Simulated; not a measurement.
# Os2Hf2, a composed functional: a self-consistent calculation at fixed positions

Program: an electronic-structure code (development build), plane waves with its own PAW datasets. The cell is strained, with displaced atoms. It was generated, and needn't be a real material.

## Input

Lengths are in Å, energies in eV and positions fractional. Keys for the starting density, mixing and convergence are left out.

```yaml
crystal:
  lattice:
    - [3.292497, -0.014866, -3.354976]
    - [-0.00503, 3.404464, 0.009836]
    - [3.259089, 0.004806, 3.321568]
  atoms:
    - { symbol: Os, position: [0.010356, 0.557672, 0.529174] }
    - { symbol: Os, position: [0.4664, 0.471621, 0.032923] }
    - { symbol: Hf, position: [0.00153, 0.983936, 0.991941] }
    - { symbol: Hf, position: [0.506957, 0.912567, 0.504995] }
kpoints:
  mp_grid: { grid: [4, 5, 4], shift: [0.5, 0.0, 0.5] }
magnetization:
  spin_polarized: false
scf:
  occupations: { method: fermi_dirac }
  lower_state_search: "off"
hamiltonian:
  pseudopotentials: { kind: paw }
  xc:
    exchange: { pbe: { weight: 1.0, kappa: 1.145, mu: 0.2142 } }
    correlation: pbe
basis:
  ecutwfc: 420
```

## Result

- Free energy: -54211.7825 eV per cell, -13552.9456 eV per atom (its zero depends on the PAW datasets)
- Energy extrapolated to zero smearing: -54211.7600 eV per cell
- Valence electrons: 84
- k-points at the start of the run: 40
- Spin: not polarised

Electrons near each atom are the smooth valence density's integral over a sphere (radii in Å: Os 1.40, Hf 1.40). The spheres may overlap, only waves up to 11 Å⁻¹ are summed, and the values aren't ionic charges.

| Atom | Electrons |
|---|---|
| Os 1 | 14.89 |
| Os 2 | 14.82 |
| Hf 3 | 24.10 |
| Hf 4 | 24.15 |

Long-wave Fourier components of the smooth valence density, as its integral over the cell times exp(-iG·r), in electrons:

| h k l | d, Å | Re | Im |
|---|---|---|---|
| 1 0 0 | 4.700 | 0.29 | -2.75 |
| 0 0 1 | 4.653 | -0.09 | 1.48 |
| 0 1 0 | 3.404 | 15.0 | 13.6 |
| 1 0 -1 | 3.338 | 17.9 | -6.72 |
| 1 0 1 | 3.276 | 17.1 | 1.81 |
| 1 -1 0 | 2.765 | 3.09 | 5.16 |
| 0 1 1 | 2.750 | 0.70 | -9.75 |
| 1 1 0 | 2.749 | 2.12 | 0.13 |
| 0 1 -1 | 2.745 | 3.13 | -12.8 |
| 1 -1 -1 | 2.390 | 39.3 | -5.29 |
| 1 1 -1 | 2.377 | 39.0 | 10.2 |
| 1 -1 1 | 2.364 | 39.4 | -9.68 |
| 1 1 1 | 2.357 | 39.0 | 5.95 |
| 2 0 0 | 2.350 | 41.2 | 0.34 |

This state isn't known to be the ground state.
